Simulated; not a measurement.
# H2I4O2, a composed functional: a self-consistent calculation at fixed positions

Program: an electronic-structure code (development build), plane waves with its own PAW datasets. The cell is a known structure type with other elements put in, then strained and with its atoms displaced. It was generated, and needn't be a real material.

## Input

Lengths are in Å, energies in eV and positions fractional. Keys for the starting density, mixing and convergence are left out.

```yaml
crystal:
  lattice:
    - [0.004617, 3.658168, 0.007935]
    - [7.2826, -1.819938, -0.016151]
    - [1.891947, -0.012431, -6.830912]
  atoms:
    - { symbol: H, position: [0.99914, 0.99258, 0.705766] }
    - { symbol: H, position: [0.982318, 0.003239, 0.288816] }
    - { symbol: I, position: [0.173893, 0.266979, 0.932886] }
    - { symbol: I, position: [0.871273, 0.751653, 0.07051] }
    - { symbol: I, position: [0.137327, 0.315325, 0.414466] }
    - { symbol: I, position: [0.819682, 0.697199, 0.579376] }
    - { symbol: O, position: [0.506133, 0.994709, 0.699792] }
    - { symbol: O, position: [0.511355, 0.995218, 0.285416] }
kpoints:
  mp_grid: { grid: [5, 3, 3], shift: [0.0, 0.5, 0.0] }
magnetization:
  spin_polarized: false
scf:
  occupations: { method: fermi_dirac, width: 0.0174 }
  lower_state_search: "off"
hamiltonian:
  pseudopotentials: { kind: paw }
  xc: { exchange: { b88: 0.53, pbe: 0.47 }, correlation: pbe }
basis:
  ecutwfc: 420
```

## Result

- Free energy: -31253.1450 eV per cell, -3906.6431 eV per atom (its zero depends on the PAW datasets)
- Energy extrapolated to zero smearing: -31253.1386 eV per cell
- Valence electrons: 82
- k-points at the start of the run: 23
- Spin: not polarised

Electrons near each atom are the smooth valence density's integral over a sphere (radii in Å: H 0.66, I 1.40, O 0.95). The spheres may overlap, only waves up to 11 Å⁻¹ are summed, and the values aren't ionic charges.

| Atom | Electrons |
|---|---|
| H 1 | 0.38 |
| H 2 | 0.39 |
| I 3 | 14.84 |
| I 4 | 14.83 |
| I 5 | 14.83 |
| I 6 | 14.82 |
| O 7 | 5.24 |
| O 8 | 5.24 |

Long-wave Fourier components of the smooth valence density, as its integral over the cell times exp(-iG·r), in electrons:

| h k l | d, Å | Re | Im |
|---|---|---|---|
| 0 1 0 | 7.017 | 0.74 | 0.88 |
| 0 0 1 | 6.828 | -2.26 | -0.94 |
| 0 1 1 | 5.721 | 3.10 | -0.90 |
| 0 1 -1 | 4.345 | 4.95 | -0.57 |
| 1 0 0 | 3.543 | 16.8 | 0.37 |
| 1 -1 0 | 3.537 | 22.4 | 1.73 |
| 0 2 1 | 3.530 | -2.09 | 1.12 |
| 0 2 0 | 3.509 | -28.2 | 4.56 |
| 0 1 2 | 3.457 | 21.1 | -2.38 |
| 0 0 2 | 3.414 | 16.7 | -0.62 |
| 1 -1 -1 | 3.237 | 3.48 | -4.81 |
| 1 0 1 | 3.230 | 2.04 | -5.75 |
| 1 0 -1 | 3.066 | 4.55 | -0.84 |
| 1 -1 1 | 3.052 | 9.33 | -1.38 |

This state isn't known to be the ground state.
